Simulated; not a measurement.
# Tl4S4, r2SCAN: a self-consistent calculation at fixed positions

Program: an electronic-structure code (development build), plane waves with its own PAW datasets. The cell is a known structure type with other elements put in, at an estimated volume. It was generated, and needn't be a real material.

## Input

Lengths are in Å, energies in eV and positions fractional. Keys for the starting density, mixing and convergence are left out.

```yaml
crystal:
  lattice:
    - [7.009888, 0.0, 0.0]
    - [0.0, 3.790243, 0.0]
    - [0.0, 0.0, 6.74954]
  atoms:
    - { symbol: Tl, position: [0.01, 0.25, 0.81] }
    - { symbol: Tl, position: [0.49, 0.75, 0.31] }
    - { symbol: Tl, position: [0.51, 0.25, 0.69] }
    - { symbol: Tl, position: [0.99, 0.75, 0.19] }
    - { symbol: S, position: [0.22, 0.25, 0.42] }
    - { symbol: S, position: [0.28, 0.75, 0.92] }
    - { symbol: S, position: [0.72, 0.25, 0.08] }
    - { symbol: S, position: [0.78, 0.75, 0.58] }
kpoints:
  mp_grid: { grid: [3, 5, 3], shift: [0.0, 0.5, 0.5] }
magnetization:
  spin_polarized: false
scf:
  occupations: { method: fermi_dirac }
  lower_state_search: "off"
hamiltonian:
  pseudopotentials: { kind: paw }
  xc: r2scan
basis:
  ecutwfc: 500
```

## Result

- Free energy: -49458.2494 eV per cell, -6182.2812 eV per atom (its zero depends on the PAW datasets)
- Energy extrapolated to zero smearing: -49458.1875 eV per cell
- Valence electrons: 76
- k-points at the start of the run: 12
- Spin: not polarised

Electrons near each atom are the smooth valence density's integral over a sphere (radii in Å: Tl 1.40, S 1.32). The spheres may overlap, only waves up to 11 Å⁻¹ are summed, and the values aren't ionic charges.

| Atom | Electrons |
|---|---|
| Tl 1 | 11.26 |
| Tl 2 | 11.26 |
| Tl 3 | 11.26 |
| Tl 4 | 11.26 |
| S 5 | 5.24 |
| S 6 | 5.24 |
| S 7 | 5.24 |
| S 8 | 5.24 |

Long-wave Fourier components of the smooth valence density, as its integral over the cell times exp(-iG·r), in electrons:

| h k l | d, Å | Re | Im |
|---|---|---|---|
| 1 0 1 | 4.862 | 11.6 | 0.00 |
| 1 0 -1 | 4.862 | 11.6 | 0.00 |
| 2 0 0 | 3.505 | 19.3 | 0.00 |
| 0 0 2 | 3.375 | -15.8 | 0.00 |
| 0 1 1 | 3.305 | 22.4 | 0.00 |
| 0 1 -1 | 3.305 | -22.4 | 0.00 |
| 2 0 1 | 3.111 | 1.42 | 0.00 |
| 2 0 -1 | 3.111 | -1.42 | 0.00 |
| 1 0 2 | 3.041 | 10.1 | 0.00 |
| 1 0 -2 | 3.041 | -10.1 | 0.00 |
| 1 1 1 | 2.989 | 8.32 | 0.00 |
| 1 1 -1 | 2.989 | 8.32 | 0.00 |
| 1 -1 1 | 2.989 | -8.32 | 0.00 |
| 1 -1 -1 | 2.989 | -8.32 | 0.00 |

This state isn't known to be the ground state.
